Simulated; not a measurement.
# AuPb2, a composed functional: a self-consistent calculation at fixed positions

Program: an electronic-structure code (development build), plane waves with its own PAW datasets. The cell is a known structure type with other elements put in, at an estimated volume. It was generated, and needn't be a real material.

## Input

Lengths are in Å, energies in eV and positions fractional. Keys for the starting density, mixing and convergence are left out.

```yaml
crystal:
  lattice:
    - [0.0, 3.445152, 3.445152]
    - [3.445152, 0.0, 3.445152]
    - [3.445152, 3.445152, 0.0]
  atoms:
    - { symbol: Au, position: [0.0, 0.0, 0.0] }
    - { symbol: Pb, position: [0.25, 0.25, 0.25] }
    - { symbol: Pb, position: [0.75, 0.75, 0.75] }
kpoints:
  mp_grid: { grid: [3, 3, 3], shift: [0, 0, 0] }
magnetization:
  spin_polarized: false
scf:
  occupations: { method: fermi_dirac }
hamiltonian:
  pseudopotentials: { kind: paw }
  xc:
    exchange: pbe
    correlation: pbe
    exx: { coeff: 0.207, omega: 0.122 }
basis:
  ecutwfc: 420
```

## Result

The hybrid ran on the mesh above. Its free energy and density were then corrected to a 5×5×5 mesh, by adding the change that a PBE run showed between the two meshes.

- Free energy: -36970.6868 eV per cell, -12323.5623 eV per atom (its zero depends on the PAW datasets)
- Valence electrons: 47
- k-points at the start of the run: 4
- Spin: not polarised

Electrons near each atom are the smooth valence density's integral over a sphere (radii in Å: Au 1.40, Pb 1.40). The spheres may overlap, only waves up to 11 Å⁻¹ are summed, and the values aren't ionic charges.

| Atom | Electrons |
|---|---|
| Au 1 | 17.90 |
| Pb 2 | 11.99 |
| Pb 3 | 11.99 |

Long-wave Fourier components of the smooth valence density, as the integral over the cell of the density times exp(-iG·r), in electrons:

| h k l | d, Å | Re | Im |
|---|---|---|---|
| 0 1 0 | 3.978 | 14.3 | 0.00 |
| 1 0 0 | 3.978 | 14.3 | 0.00 |
| 0 0 1 | 3.978 | 14.3 | 0.00 |
| 1 1 1 | 3.978 | 14.3 | 0.00 |
| 1 1 0 | 3.445 | -3.92 | 0.00 |
| 0 1 1 | 3.445 | -3.92 | 0.00 |
| 1 0 1 | 3.445 | -3.92 | 0.00 |
| 1 -1 0 | 2.436 | 21.0 | 0.00 |
| 0 1 -1 | 2.436 | 21.0 | 0.00 |
| 1 0 -1 | 2.436 | 21.0 | 0.00 |
| 1 2 1 | 2.436 | 21.0 | 0.00 |
| 2 1 1 | 2.436 | 21.0 | 0.00 |
| 1 1 2 | 2.436 | 21.0 | 0.00 |
| 0 2 1 | 2.078 | 7.44 | 0.00 |

This state isn't known to be the ground state.
